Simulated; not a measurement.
# Nd2NF3Na, PBE: a self-consistent calculation at fixed positions

Program: an electronic-structure code (development build), plane waves with its own PAW datasets. The cell is a known structure type with other elements put in, at an estimated volume. It was generated, and needn't be a real material.

## Input

Lengths are in Å, energies in eV and positions fractional. Keys for the starting density, mixing and convergence are left out.

```yaml
crystal:
  lattice:
    - [0.0, 3.828757, 0.0]
    - [3.828757, 0.0, 0.0]
    - [1.914378, 1.914378, -6.475018]
  atoms:
    - { symbol: Nd, position: [0.6517, 0.6517, 0.6966] }
    - { symbol: "N", position: [0.17, 0.17, 0.66] }
    - { symbol: F, position: [0.5086, 0.0086, 0.9828] }
    - { symbol: F, position: [0.0086, 0.5086, 0.9828] }
    - { symbol: Na, position: [0.0, 0.0, 0.0] }
    - { symbol: F, position: [0.8335, 0.8335, 0.333] }
    - { symbol: Nd, position: [0.3649, 0.3649, 0.2702] }
kpoints:
  mp_grid: { grid: [5, 5, 3], shift: [0.5, 0.5, 0.5] }
magnetization:
  spin_polarized: false
scf:
  occupations: { method: cold, width: 0.0359 }
  lower_state_search: "off"
hamiltonian:
  pseudopotentials: { kind: paw }
  xc: pbe
basis:
  ecutwfc: 420
```

## Result

- Free energy: -18960.7606 eV per cell, -2708.6801 eV per atom (its zero depends on the PAW datasets)
- Energy extrapolated to zero smearing: -18960.7609 eV per cell
- Valence electrons: 63
- k-points at the start of the run: 24
- Spin: not polarised

Electrons near each atom are the smooth valence density's integral over a sphere (radii in Å: Nd 1.40, N 1.02, F 0.96, Na 1.40). The spheres may overlap, only waves up to 11 Å⁻¹ are summed, and the values aren't ionic charges.

| Atom | Electrons |
|---|---|
| Nd 1 | 11.48 |
| N 2 | 4.65 |
| F 3 | 6.78 |
| F 4 | 6.78 |
| Na 5 | 9.88 |
| F 6 | 6.71 |
| Nd 7 | 11.58 |

Long-wave Fourier components of the smooth valence density, as its integral over the cell times exp(-iG·r), in electrons:

| h k l | d, Å | Re | Im |
|---|---|---|---|
| 0 0 1 | 6.475 | 10.4 | -0.72 |
| 0 1 0 | 3.672 | 2.02 | 2.01 |
| 0 1 1 | 3.672 | 2.02 | -2.01 |
| 1 0 0 | 3.672 | 2.02 | 2.01 |
| 1 0 1 | 3.672 | 2.02 | -2.01 |
| 0 0 2 | 3.237 | 1.09 | 1.18 |
| 0 1 2 | 2.864 | 9.07 | 1.53 |
| 0 1 -1 | 2.864 | 9.07 | -1.53 |
| 1 0 2 | 2.864 | 9.07 | 1.53 |
| 1 0 -1 | 2.864 | 9.07 | -1.53 |
| 1 -1 0 | 2.707 | 15.9 | 0.00 |
| 1 1 1 | 2.707 | 15.9 | 0.00 |
| 1 -1 1 | 2.498 | -9.85 | -3.19 |
| 1 -1 -1 | 2.498 | -9.85 | 3.19 |

This state isn't known to be the ground state.
